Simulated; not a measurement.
# H4Ti2Fe2, ωPBEh: a self-consistent calculation at fixed positions

Program: an electronic-structure code (development build), plane waves with its own PAW datasets. The cell matches entry 1525207 of the Crystallography Open Database, at 1.027 times its volume per atom.

## Input

Lengths are in Å, energies in eV and positions fractional. Keys for the starting density, mixing and convergence are left out.

```yaml
crystal:
  lattice:
    - [4.750007, 0.0, 0.0]
    - [-0.581634, 4.703082, 0.0]
    - [0.0, 0.0, 2.860295]
  atoms:
    - { symbol: H, position: [0.0, 0.0, 0.0] }
    - { symbol: Ti, position: [0.274, 0.231, 0.5] }
    - { symbol: Ti, position: [0.726, 0.769, 0.5] }
    - { symbol: H, position: [0.5, 0.0, 0.0] }
    - { symbol: H, position: [0.0, 0.5, 0.5] }
    - { symbol: H, position: [0.5, 0.5, 0.0] }
    - { symbol: Fe, position: [0.2, 0.736, 0.0] }
    - { symbol: Fe, position: [0.8, 0.264, 0.0] }
kpoints:
  mp_grid: { grid: [2, 2, 4], shift: [0, 0, 0] }
magnetization:
  spin_polarized: false
scf:
  occupations: { method: fermi_dirac }
hamiltonian:
  pseudopotentials: { kind: paw }
  xc: wpbeh
basis:
  ecutwfc: 420
```

## Result

The hybrid ran on the mesh above. Its free energy and density were then corrected to a 4×4×6 mesh, by adding the change that a PBE run showed between the two meshes.

- Free energy: -14021.9041 eV per cell, -1752.7380 eV per atom (its zero depends on the PAW datasets)
- Valence electrons: 60
- k-points at the start of the run: 12
- Spin: not polarised

Electrons near each atom are the smooth valence density's integral over a sphere (radii in Å: H 0.66, Ti 1.40, Fe 1.40). The spheres may overlap, only waves up to 11 Å⁻¹ are summed, and the values aren't ionic charges.

| Atom | Electrons |
|---|---|
| H 1 | 0.76 |
| Ti 2 | 10.99 |
| Ti 3 | 10.99 |
| H 4 | 0.70 |
| H 5 | 0.68 |
| H 6 | 0.68 |
| Fe 7 | 16.11 |
| Fe 8 | 16.11 |

Long-wave Fourier components of the smooth valence density, as its integral over the cell times exp(-iG·r), in electrons:

| h k l | d, Å | Re | Im |
|---|---|---|---|
| 1 0 0 | 4.714 | 5.74 | 0.00 |
| 0 1 0 | 4.703 | -0.17 | 0.00 |
| 1 -1 0 | 3.555 | -8.70 | 0.00 |
| 1 1 0 | 3.142 | 6.72 | 0.00 |
| 0 0 1 | 2.860 | 9.73 | 0.00 |
| 1 0 1 | 2.445 | 6.93 | 0.00 |
| 1 0 -1 | 2.445 | 6.93 | 0.00 |
| 0 1 1 | 2.444 | -2.14 | 0.00 |
| 0 1 -1 | 2.444 | -2.14 | 0.00 |
| 2 0 0 | 2.357 | -24.8 | 0.00 |
| 0 2 0 | 2.352 | -28.2 | 0.00 |
| 1 -1 1 | 2.228 | -27.5 | 0.00 |
| 1 -1 -1 | 2.228 | -27.5 | 0.00 |
| 2 -1 0 | 2.219 | -13.8 | 0.00 |

This state isn't known to be the ground state.
